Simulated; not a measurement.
# YHg, r2SCAN: a self-consistent calculation at fixed positions

Program: an electronic-structure code (development build), plane waves with its own PAW datasets. The cell is a known structure type with other elements put in, then strained and with its atoms displaced. It was generated, and needn't be a real material.

## Input

Lengths are in Å, energies in eV and positions fractional. Keys for the starting density, mixing and convergence are left out.

```yaml
crystal:
  lattice:
    - [3.643455, -0.033901, -0.018822]
    - [-0.033901, 3.595313, -0.022476]
    - [-0.018822, -0.022476, 3.759363]
  atoms:
    - { symbol: "Y", position: [0.493208, 0.477712, 0.384851] }
    - { symbol: Hg, position: [0.932482, 0.063212, 0.045093] }
kpoints:
  mp_grid: { grid: [5, 5, 5], shift: [0.5, 0.5, 0.0] }
magnetization:
  spin_polarized: false
scf:
  occupations: { method: gaussian, width: 0.0127 }
  lower_state_search: "off"
hamiltonian:
  pseudopotentials: { kind: paw }
  xc: r2scan
basis:
  ecutwfc: 500
```

## Result

- Free energy: -17687.7698 eV per cell, -8843.8849 eV per atom (its zero depends on the PAW datasets)
- Energy extrapolated to zero smearing: -17687.7697 eV per cell
- Valence electrons: 31
- k-points at the start of the run: 63
- Spin: not polarised

Electrons near each atom are the smooth valence density's integral over a sphere (radii in Å: Y 1.40, Hg 1.40). The spheres may overlap, only waves up to 11 Å⁻¹ are summed, and the values aren't ionic charges.

| Atom | Electrons |
|---|---|
| Y 1 | 8.99 |
| Hg 2 | 18.87 |

Long-wave Fourier components of the smooth valence density, as its integral over the cell times exp(-iG·r), in electrons:

| h k l | d, Å | Re | Im |
|---|---|---|---|
| 0 0 1 | 3.759 | 9.25 | -8.49 |
| 1 0 0 | 3.643 | 6.76 | 5.68 |
| 0 1 0 | 3.595 | 6.96 | -6.45 |
| 1 0 -1 | 2.630 | 11.7 | 4.42 |
| 0 1 -1 | 2.614 | 14.5 | -3.64 |
| 1 0 1 | 2.603 | 13.9 | 4.52 |
| 1 -1 0 | 2.583 | 11.6 | 7.49 |
| 0 1 1 | 2.582 | 11.2 | -3.57 |
| 1 1 0 | 2.535 | 14.7 | 1.04 |
| 1 -1 1 | 2.130 | 4.55 | 2.39 |
| 1 -1 -1 | 2.127 | 1.43 | 9.92 |
| 1 1 -1 | 2.117 | 5.13 | 4.23 |
| 1 1 1 | 2.086 | 5.90 | -4.59 |
| 0 0 2 | 1.879 | 6.10 | -1.29 |

This state isn't known to be the ground state.
